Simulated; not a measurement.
# Si2O4, a composed functional: a self-consistent calculation at fixed positions

Program: an electronic-structure code (development build), plane waves with its own PAW datasets. The cell matches entry 9001682 of the Crystallography Open Database, at 0.966 times its volume per atom.

## Input

Lengths are in Å, energies in eV and positions fractional. Keys for the starting density, mixing and convergence are left out.

```yaml
crystal:
  lattice:
    - [4.13541314, 0.0, 0.0]
    - [0.0, 4.13541314, 0.0]
    - [0.0, 0.0, 2.63747614]
  atoms:
    - { symbol: Si, position: [0.0, 0.0, 0.0] }
    - { symbol: Si, position: [0.5, 0.5, 0.5] }
    - { symbol: O, position: [0.3052, 0.3052, 0.0] }
    - { symbol: O, position: [0.1948, 0.8052, 0.5] }
    - { symbol: O, position: [0.6948, 0.6948, 0.0] }
    - { symbol: O, position: [0.8052, 0.1948, 0.5] }
kpoints:
  mp_grid: { grid: [4, 4, 7], shift: [0.5, 0.5, 0.0] }
magnetization:
  spin_polarized: false
scf:
  occupations: { method: fermi_dirac }
  lower_state_search: "off"
hamiltonian:
  pseudopotentials: { kind: paw }
  xc: { exchange: { slater: 0.38, rpbe: 0.62 }, correlation: pbe }
basis:
  ecutwfc: 420
```

## Result

- Free energy: -3493.6548 eV per cell, -582.2758 eV per atom (its zero depends on the PAW datasets)
- Energy extrapolated to zero smearing: -3493.6548 eV per cell
- Valence electrons: 32
- k-points at the start of the run: 12
- Spin: not polarised

Electrons near each atom are the smooth valence density's integral over a sphere (radii in Å: Si 1.40, O 0.95). The spheres may overlap, only waves up to 11 Å⁻¹ are summed, and the values aren't ionic charges.

| Atom | Electrons |
|---|---|
| Si 1 | 6.90 |
| Si 2 | 6.90 |
| O 3 | 6.02 |
| O 4 | 6.02 |
| O 5 | 6.02 |
| O 6 | 6.02 |

Long-wave Fourier components of the smooth valence density, as its integral over the cell times exp(-iG·r), in electrons:

| h k l | d, Å | Re | Im |
|---|---|---|---|
| 1 1 0 | 2.924 | 3.70 | 0.00 |
| 1 -1 0 | 2.924 | 3.70 | 0.00 |
| 0 1 1 | 2.224 | -4.32 | 0.00 |
| 0 1 -1 | 2.224 | -4.32 | 0.00 |
| 1 0 1 | 2.224 | -4.32 | 0.00 |
| 1 0 -1 | 2.224 | -4.32 | 0.00 |
| 0 2 0 | 2.068 | -9.53 | 0.00 |
| 2 0 0 | 2.068 | -9.53 | 0.00 |
| 1 1 1 | 1.958 | -10.6 | 0.00 |
| 1 1 -1 | 1.958 | -10.6 | 0.00 |
| 1 -1 1 | 1.958 | 10.6 | 0.00 |
| 1 -1 -1 | 1.958 | 10.6 | 0.00 |
| 1 2 0 | 1.849 | 6.67 | 0.00 |
| 1 -2 0 | 1.849 | -6.67 | 0.00 |

This state isn't known to be the ground state.
